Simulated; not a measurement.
# Be4O4, PBE: a self-consistent calculation at fixed positions

Program: an electronic-structure code (development build), plane waves with its own PAW datasets. The cell is strained, with displaced atoms. It was generated, and needn't be a real material.

## Input

Lengths are in Å, energies in eV and positions fractional. Keys for the starting density, mixing and convergence are left out.

```yaml
crystal:
  lattice:
    - [4.223947, 2.420011, 0.029688]
    - [-1.408528, 2.420955, -0.008326]
    - [1.438703, 2.4227, 4.474433]
  atoms:
    - { symbol: Be, position: [0.413334, 0.739344, 0.513814] }
    - { symbol: Be, position: [0.907913, 0.257538, 0.494016] }
    - { symbol: Be, position: [0.325125, 0.005687, 1.9e-05] }
    - { symbol: Be, position: [0.828895, 0.509923, 0.011826] }
    - { symbol: O, position: [0.225554, 0.552037, 0.863023] }
    - { symbol: O, position: [0.731208, 0.044643, 0.885012] }
    - { symbol: O, position: [0.143834, 0.802606, 0.371167] }
    - { symbol: O, position: [0.648618, 0.298733, 0.379699] }
kpoints:
  mp_grid: { grid: [4, 7, 4], shift: [0.0, 0.0, 0.0] }
magnetization:
  spin_polarized: false
scf:
  occupations: { method: fermi_dirac }
  lower_state_search: "off"
hamiltonian:
  pseudopotentials: { kind: paw }
  xc: pbe
basis:
  ecutwfc: 420
```

## Result

- Free energy: -2652.3167 eV per cell, -331.5396 eV per atom (its zero depends on the PAW datasets)
- Energy extrapolated to zero smearing: -2652.3167 eV per cell
- Valence electrons: 32
- k-points at the start of the run: 58
- Spin: not polarised

Electrons near each atom are the smooth valence density's integral over a sphere (radii in Å: Be 1.31, O 0.95). The spheres may overlap, only waves up to 11 Å⁻¹ are summed, and the values aren't ionic charges.

| Atom | Electrons |
|---|---|
| Be 1 | 3.90 |
| Be 2 | 3.75 |
| Be 3 | 3.54 |
| Be 4 | 3.93 |
| O 5 | 5.90 |
| O 6 | 5.84 |
| O 7 | 5.85 |
| O 8 | 5.89 |

Long-wave Fourier components of the smooth valence density, as the integral over the cell of the density times exp(-iG·r), in electrons:

| h k l | d, Å | Re | Im |
|---|---|---|---|
| 0 0 1 | 4.463 | -0.08 | 0.03 |
| 1 0 1 | 4.296 | 0.62 | 0.14 |
| 1 0 0 | 4.252 | 0.33 | 0.15 |
| 0 1 0 | 2.677 | 0.10 | 0.17 |
| 0 1 1 | 2.668 | 0.27 | -0.25 |
| 1 0 2 | 2.553 | -0.54 | 1.78 |
| 1 0 -1 | 2.525 | -0.28 | 0.26 |
| 1 -1 0 | 2.435 | -8.19 | 0.60 |
| 2 0 1 | 2.434 | -8.11 | -0.03 |
| 1 1 1 | 2.421 | -8.45 | -0.68 |
| 0 0 2 | 2.232 | 0.63 | 14.0 |
| 2 0 2 | 2.148 | 8.36 | -7.68 |
| 1 -1 1 | 2.148 | -7.55 | 8.36 |
| 1 1 2 | 2.129 | -8.74 | 6.84 |

This state isn't known to be the ground state.
